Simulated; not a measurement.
# B12C8Y7Nd, a composed functional: a self-consistent calculation at fixed positions

Program: an electronic-structure code (development build), plane waves with its own PAW datasets. The cell is a crystal's, with a point defect. It was generated, and needn't be a real material. It carries a charge of +1 e.

## Input

Lengths are in Å, energies in eV and positions fractional. Keys for the starting density, mixing and convergence are left out.

```yaml
crystal:
  lattice:
    - [6.821851, 0.079588, -0.079058]
    - [1.66718, -6.946651, -3.736405]
    - [0.084306, -0.069499, -7.301546]
  atoms:
    - { symbol: B, position: [0.996791, 0.998641, 0.997774] }
    - { symbol: B, position: [0.998101, 0.022153, 0.483282] }
    - { symbol: B, position: [0.492862, 0.986366, 0.011298] }
    - { symbol: B, position: [0.491463, 0.980804, 0.51957] }
    - { symbol: C, position: [0.045618, 0.801135, 0.114997] }
    - { symbol: C, position: [0.051427, 0.777442, 0.638113] }
    - { symbol: C, position: [0.550374, 0.799545, 0.117247] }
    - { symbol: C, position: [0.524049, 0.800813, 0.590623] }
    - { symbol: C, position: [0.445737, 0.206577, 0.39203] }
    - { symbol: C, position: [0.464327, 0.218986, 0.899192] }
    - { symbol: C, position: [0.965387, 0.217537, 0.388088] }
    - { symbol: C, position: [0.944059, 0.210863, 0.874575] }
    - { symbol: B, position: [0.122473, 0.546924, 0.240333] }
    - { symbol: B, position: [0.090005, 0.579745, 0.711779] }
    - { symbol: B, position: [0.608528, 0.569621, 0.219479] }
    - { symbol: B, position: [0.608208, 0.584891, 0.705972] }
    - { symbol: B, position: [0.414294, 0.428286, 0.301162] }
    - { symbol: B, position: [0.38766, 0.438282, 0.781772] }
    - { symbol: B, position: [0.883099, 0.421394, 0.312132] }
    - { symbol: B, position: [0.875891, 0.438098, 0.780929] }
    - { symbol: "Y", position: [0.190202, 0.289633, 0.108885] }
    - { symbol: "Y", position: [0.164289, 0.278053, 0.613214] }
    - { symbol: Nd, position: [0.699056, 0.264892, 0.100789] }
    - { symbol: "Y", position: [0.667669, 0.260064, 0.620439] }
    - { symbol: "Y", position: [0.328815, 0.725974, 0.401125] }
    - { symbol: "Y", position: [0.321009, 0.731585, 0.901152] }
    - { symbol: "Y", position: [0.817318, 0.747094, 0.373448] }
    - { symbol: "Y", position: [0.823026, 0.703195, 0.914397] }
kpoints:
  mp_grid: { grid: [3, 3, 3], shift: [0.0, 0.5, 0.0] }
magnetization:
  spin_polarized: false
scf:
  occupations: { method: fermi_dirac, width: 0.0781 }
  lower_state_search: "off"
hamiltonian:
  pseudopotentials: { kind: paw }
  xc: { exchange: { pbe: 0.38, b88: 0.62 }, correlation: lyp }
total_charge: 1
basis:
  ecutwfc: 420
```

## Result

- Free energy: -38237.8326 eV per cell, -1365.6369 eV per atom (its zero depends on the PAW datasets)
- Energy extrapolated to zero smearing: -38237.6210 eV per cell
- Valence electrons: 158
- k-points at the start of the run: 14
- Spin: not polarised

Electrons near each atom are the smooth valence density's integral over a sphere (radii in Å: B 1.15, C 1.06, Y 1.40, Nd 1.40). The spheres may overlap, only waves up to 11 Å⁻¹ are summed, and the values aren't ionic charges.

| Atom | Electrons |
|---|---|
| B 1 | 3.76 |
| B 2 | 3.43 |
| B 3 | 3.70 |
| B 4 | 3.90 |
| C 5 | 4.22 |
| C 6 | 4.18 |
| C 7 | 4.45 |
| C 8 | 4.59 |
| C 9 | 4.13 |
| C 10 | 4.15 |
| C 11 | 4.50 |
| C 12 | 4.26 |
| B 13 | 2.93 |
| B 14 | 3.51 |
| B 15 | 3.23 |
| B 16 | 3.28 |
| B 17 | 3.25 |
| B 18 | 3.20 |
| B 19 | 3.41 |
| B 20 | 3.20 |
| Y 21 | 9.05 |
| Y 22 | 9.10 |
| Nd 23 | 11.74 |
| Y 24 | 9.06 |
| Y 25 | 9.09 |
| Y 26 | 9.00 |
| Y 27 | 9.02 |
| Y 28 | 9.05 |

Long-wave Fourier components of the smooth valence density, as the integral over the cell of the density times exp(-iG·r), in electrons:

| h k l | d, Å | Re | Im |
|---|---|---|---|
| 0 1 0 | 6.929 | -12.5 | -2.61 |
| 1 0 0 | 6.658 | -1.15 | 2.84 |
| 0 1 1 | 6.511 | -0.59 | -2.23 |
| 0 0 1 | 6.407 | 2.81 | -2.28 |
| 1 1 0 | 5.426 | 1.94 | -0.34 |
| 1 1 1 | 4.957 | 2.71 | 2.51 |
| 1 0 -1 | 4.825 | -1.57 | 3.26 |
| 1 0 1 | 4.434 | 2.63 | 4.29 |
| 1 -1 -1 | 4.402 | -3.16 | -1.14 |
| 1 -1 0 | 4.352 | -4.05 | 1.88 |
| 0 2 1 | 3.938 | 1.89 | 0.90 |
| 0 1 -1 | 3.870 | -1.73 | -0.12 |
| 1 2 1 | 3.723 | 2.79 | -0.88 |
| 0 1 2 | 3.650 | -8.43 | -0.18 |

This state isn't known to be the ground state. Spin polarisation was switched off, and a magnetic state may lie much lower.
